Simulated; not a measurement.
# Cl8Cu2K4, a composed functional: a self-consistent calculation at fixed positions

Program: an electronic-structure code (development build), plane waves with its own PAW datasets. The cell is a known structure type with other elements put in, then strained and with its atoms displaced. It was generated, and needn't be a real material.

## Input

Lengths are in Å, energies in eV and positions fractional. Keys for the starting density, mixing and convergence are left out.

```yaml
crystal:
  lattice:
    - [0.013262, 7.119451, -0.023787]
    - [7.57492, -3.545413, 0.114661]
    - [-0.095094, 0.023754, -7.126051]
  atoms:
    - { symbol: Cl, position: [0.151663, 0.300111, 0.003225] }
    - { symbol: Cl, position: [0.364998, 0.713069, 0.501771] }
    - { symbol: Cl, position: [0.860954, 0.707533, 0.002766] }
    - { symbol: Cl, position: [0.654282, 0.298432, 0.498288] }
    - { symbol: Cl, position: [0.23139, 0.998452, 0.757116] }
    - { symbol: Cl, position: [0.26584, 0.994811, 0.269613] }
    - { symbol: Cl, position: [0.781636, 0.006329, 0.22918] }
    - { symbol: Cl, position: [0.742001, 0.000863, 0.734078] }
    - { symbol: Cu, position: [0.000125, 0.997779, 0.999491] }
    - { symbol: Cu, position: [0.504853, 0.996901, 0.503477] }
    - { symbol: K, position: [0.350941, 0.719922, 0.000223] }
    - { symbol: K, position: [0.149211, 0.292964, 0.49575] }
    - { symbol: K, position: [0.63118, 0.28695, 0.995047] }
    - { symbol: K, position: [0.871122, 0.721002, 0.502311] }
kpoints:
  mp_grid: { grid: [3, 3, 3], shift: [0.0, 0.5, 0.0] }
magnetization:
  spin_polarized: false
scf:
  occupations: { method: cold, width: 0.0749 }
  lower_state_search: "off"
hamiltonian:
  pseudopotentials: { kind: paw }
  xc: { exchange: r2scan, correlation: pbe }
basis:
  ecutwfc: 500
```

## Result

- Free energy: -28122.5243 eV per cell, -2008.7517 eV per atom (its zero depends on the PAW datasets)
- Energy extrapolated to zero smearing: -28122.5221 eV per cell
- Valence electrons: 130
- k-points at the start of the run: 14
- Spin: not polarised

Electrons near each atom are the smooth valence density's integral over a sphere (radii in Å: Cl 1.28, Cu 1.40, K 1.40). The spheres may overlap, only waves up to 11 Å⁻¹ are summed, and the values aren't ionic charges.

| Atom | Electrons |
|---|---|
| Cl 1 | 6.26 |
| Cl 2 | 6.31 |
| Cl 3 | 6.29 |
| Cl 4 | 6.26 |
| Cl 5 | 6.28 |
| Cl 6 | 6.27 |
| Cl 7 | 6.28 |
| Cl 8 | 6.27 |
| Cu 9 | 18.57 |
| Cu 10 | 18.57 |
| K 11 | 7.80 |
| K 12 | 7.81 |
| K 13 | 7.80 |
| K 14 | 7.80 |

Long-wave Fourier components of the smooth valence density, as its integral over the cell times exp(-iG·r), in electrons:

| h k l | d, Å | Re | Im |
|---|---|---|---|
| 0 1 0 | 7.580 | 47.7 | 1.01 |
| 0 0 1 | 7.124 | -0.30 | 0.40 |
| 1 0 0 | 6.454 | 1.07 | -0.53 |
| 1 -1 0 | 6.434 | 0.08 | -0.24 |
| 0 1 -1 | 5.262 | -0.05 | -0.78 |
| 0 1 1 | 5.123 | -0.58 | 0.29 |
| 1 -1 1 | 4.817 | 30.3 | -1.69 |
| 1 0 -1 | 4.796 | 30.1 | 0.22 |
| 1 0 1 | 4.770 | 29.2 | -1.36 |
| 1 -1 -1 | 4.734 | 29.6 | -0.77 |
| 1 1 0 | 4.128 | 1.12 | 1.59 |
| 1 -2 0 | 4.113 | -0.43 | 1.58 |
| 0 2 0 | 3.790 | 12.3 | 3.44 |
| 1 -2 1 | 3.603 | 35.5 | 0.52 |

This state isn't known to be the ground state.
